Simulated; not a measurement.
# NiCl2, a composed functional: a self-consistent calculation at fixed positions

Program: an electronic-structure code (development build), plane waves with its own PAW datasets. The cell matches entry 9009132 of the Crystallography Open Database, at 1.048 times its volume per atom.

## Input

Lengths are in Å, energies in eV and positions fractional. Keys for the starting density, mixing and convergence are left out.

```yaml
crystal:
  lattice:
    - [1.79966469, 1.03904096, 5.87019842]
    - [-1.79966469, 1.03904096, 5.87019842]
    - [0.0, -2.07807176, 5.87019842]
  atoms:
    - { symbol: Ni, position: [0.0, 0.0, 0.0] }
    - { symbol: Cl, position: [0.25, 0.25, 0.25] }
    - { symbol: Cl, position: [0.75, 0.75, 0.75] }
kpoints:
  mp_grid: { grid: [6, 6, 6], shift: [0.5, 0.5, 0.5] }
magnetization:
  spin_polarized: false
scf:
  occupations: { method: fermi_dirac }
  lower_state_search: "off"
hamiltonian:
  pseudopotentials: { kind: paw }
  xc: { exchange: { slater: 0.18, pbe: 0.82 }, correlation: lyp }
basis:
  ecutwfc: 420
```

## Result

- Free energy: -7966.0352 eV per cell, -2655.3451 eV per atom (its zero depends on the PAW datasets)
- Energy extrapolated to zero smearing: -7965.9209 eV per cell
- Valence electrons: 32
- k-points at the start of the run: 28
- Spin: not polarised

Electrons near each atom are the smooth valence density's integral over a sphere (radii in Å: Ni 1.38, Cl 1.28). The spheres may overlap, only waves up to 11 Å⁻¹ are summed, and the values aren't ionic charges.

| Atom | Electrons |
|---|---|
| Ni 1 | 17.06 |
| Cl 2 | 6.11 |
| Cl 3 | 6.11 |

Long-wave Fourier components of the smooth valence density, as its integral over the cell times exp(-iG·r), in electrons:

| h k l | d, Å | Re | Im |
|---|---|---|---|
| 1 1 1 | 5.870 | 16.4 | 0.00 |
| 0 1 0 | 3.069 | 13.6 | 0.00 |
| 1 0 0 | 3.069 | 13.6 | 0.00 |
| 0 0 1 | 3.069 | 13.6 | 0.00 |
| 0 1 1 | 2.938 | 6.65 | 0.00 |
| 1 0 1 | 2.938 | 6.65 | 0.00 |
| 1 1 0 | 2.938 | 6.65 | 0.00 |
| 2 2 2 | 2.935 | 6.68 | 0.00 |
| 1 2 1 | 2.544 | 17.6 | 0.00 |
| 2 1 1 | 2.544 | 17.6 | 0.00 |
| 1 1 2 | 2.544 | 17.6 | 0.00 |
| 1 2 2 | 2.334 | 11.7 | 0.00 |
| 2 1 2 | 2.334 | 11.7 | 0.00 |
| 2 2 1 | 2.334 | 11.7 | 0.00 |

This state isn't known to be the ground state.
